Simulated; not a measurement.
# K2RuCl6, r2SCAN: a self-consistent calculation at fixed positions

Program: an electronic-structure code (development build), plane waves with its own PAW datasets. The cell is a known structure type with other elements put in, at an estimated volume. It was generated, and needn't be a real material.

## Input

Lengths are in Å, energies in eV and positions fractional. Keys for the starting density, mixing and convergence are left out.

```yaml
crystal:
  lattice:
    - [0.0, 4.838285, 4.838285]
    - [4.838285, 0.0, 4.838285]
    - [4.838285, 4.838285, 0.0]
  atoms:
    - { symbol: K, position: [0.25, 0.25, 0.25] }
    - { symbol: K, position: [0.75, 0.75, 0.75] }
    - { symbol: Ru, position: [0.0, 0.0, 0.0] }
    - { symbol: Cl, position: [0.757, 0.243, 0.243] }
    - { symbol: Cl, position: [0.243, 0.757, 0.243] }
    - { symbol: Cl, position: [0.243, 0.757, 0.757] }
    - { symbol: Cl, position: [0.757, 0.243, 0.757] }
    - { symbol: Cl, position: [0.243, 0.243, 0.757] }
    - { symbol: Cl, position: [0.757, 0.757, 0.243] }
kpoints:
  mp_grid: { grid: [3, 3, 3], shift: [0.0, 0.0, 0.0] }
magnetization:
  spin_polarized: false
scf:
  occupations: { method: gaussian, width: 0.1814 }
  lower_state_search: "off"
hamiltonian:
  pseudopotentials: { kind: paw }
  xc: r2scan
basis:
  ecutwfc: 500
```

## Result

- Free energy: -15489.5805 eV per cell, -1721.0645 eV per atom (its zero depends on the PAW datasets)
- Energy extrapolated to zero smearing: -15489.4957 eV per cell
- Valence electrons: 76
- k-points at the start of the run: 4
- Spin: not polarised

Electrons near each atom are the smooth valence density's integral over a sphere (radii in Å: K 1.40, Ru 1.40, Cl 1.28). The spheres may overlap, only waves up to 11 Å⁻¹ are summed, and the values aren't ionic charges.

| Atom | Electrons |
|---|---|
| K 1 | 7.80 |
| K 2 | 7.80 |
| Ru 3 | 15.10 |
| Cl 4 | 6.23 |
| Cl 5 | 6.23 |
| Cl 6 | 6.23 |
| Cl 7 | 6.23 |
| Cl 8 | 6.23 |
| Cl 9 | 6.23 |

Long-wave Fourier components of the smooth valence density, as its integral over the cell times exp(-iG·r), in electrons:

| h k l | d, Å | Re | Im |
|---|---|---|---|
| 0 0 1 | 5.587 | 15.0 | 0.00 |
| 0 1 0 | 5.587 | 15.0 | 0.00 |
| 1 0 0 | 5.587 | 15.0 | 0.00 |
| 1 1 1 | 5.587 | 15.0 | 0.00 |
| 0 1 1 | 4.838 | 9.89 | 0.00 |
| 1 0 1 | 4.838 | 9.89 | 0.00 |
| 1 1 0 | 4.838 | 9.89 | 0.00 |
| 0 1 -1 | 3.421 | 13.4 | 0.00 |
| 1 0 -1 | 3.421 | 13.4 | 0.00 |
| 1 1 2 | 3.421 | 13.4 | 0.00 |
| 1 2 1 | 3.421 | 13.4 | 0.00 |
| 1 -1 0 | 3.421 | 13.4 | 0.00 |
| 2 1 1 | 3.421 | 13.4 | 0.00 |
| 0 1 2 | 2.918 | 8.97 | 0.00 |

This state isn't known to be the ground state.
